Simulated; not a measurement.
# Fe2O4Ag2, r2SCAN: a self-consistent calculation at fixed positions

Program: an electronic-structure code (development build), plane waves with its own PAW datasets. The cell is a crystal's, with a point defect. It was generated, and needn't be a real material.

## Input

Lengths are in Å, energies in eV and positions fractional. Keys for the starting density, mixing and convergence are left out.

```yaml
crystal:
  lattice:
    - [1.579695, 2.663697, 0.111169]
    - [-1.523901, 2.631484, 0.021966]
    - [0.36383, 0.313508, 12.610722]
  atoms:
    - { symbol: Fe, position: [0.898912, 0.011131, 0.0132] }
    - { symbol: O, position: [0.964317, 0.059647, 0.49937] }
    - { symbol: O, position: [0.314149, 0.375597, 0.07989] }
    - { symbol: Fe, position: [0.78044, 0.590209, 0.582964] }
    - { symbol: O, position: [0.386063, 0.259028, 0.423402] }
    - { symbol: O, position: [0.652199, 0.759216, 0.911462] }
    - { symbol: Ag, position: [0.266615, 0.373779, 0.261453] }
    - { symbol: Ag, position: [0.722128, 0.626422, 0.7482] }
kpoints:
  mp_grid: { grid: [7, 7, 2], shift: [0.5, 0.0, 0.5] }
magnetization:
  spin_polarized: false
scf:
  occupations: { method: fermi_dirac }
  lower_state_search: "off"
hamiltonian:
  pseudopotentials: { kind: paw }
  xc: r2scan
basis:
  ecutwfc: 500
```

## Result

- Free energy: -26440.6831 eV per cell, -3305.0854 eV per atom (its zero depends on the PAW datasets)
- Energy extrapolated to zero smearing: -26440.5429 eV per cell
- Valence electrons: 94
- k-points at the start of the run: 49
- Spin: not polarised

Electrons near each atom are the smooth valence density's integral over a sphere (radii in Å: Fe 1.40, O 0.95, Ag 1.40). The spheres may overlap, only waves up to 11 Å⁻¹ are summed, and the values aren't ionic charges.

| Atom | Electrons |
|---|---|
| Fe 1 | 16.29 |
| O 2 | 5.52 |
| O 3 | 5.70 |
| Fe 4 | 16.37 |
| O 5 | 5.40 |
| O 6 | 5.60 |
| Ag 7 | 17.97 |
| Ag 8 | 18.35 |

Long-wave Fourier components of the smooth valence density, as the integral over the cell of the density times exp(-iG·r), in electrons:

| h k l | d, Å | Re | Im |
|---|---|---|---|
| 0 0 1 | 12.584 | -0.46 | 4.06 |
| 0 0 2 | 6.292 | 1.96 | -7.92 |
| 0 0 3 | 4.194 | 10.6 | 4.45 |
| 0 0 4 | 3.146 | 28.8 | -13.1 |
| 1 0 0 | 2.696 | 4.22 | 14.4 |
| 1 0 1 | 2.678 | -30.0 | -0.61 |
| 0 1 0 | 2.652 | -13.7 | 0.76 |
| 1 1 0 | 2.645 | -15.8 | 1.71 |
| 1 1 1 | 2.614 | 36.1 | 7.28 |
| 0 1 -1 | 2.608 | 37.1 | 4.37 |
| 1 0 -1 | 2.597 | 33.6 | -1.56 |
| 0 1 1 | 2.583 | -11.0 | -3.08 |
| 1 1 -1 | 2.563 | -16.6 | 14.4 |
| 1 0 2 | 2.548 | 20.2 | 3.72 |

This state isn't known to be the ground state. Spin polarisation was switched off, and a magnetic state may lie much lower.
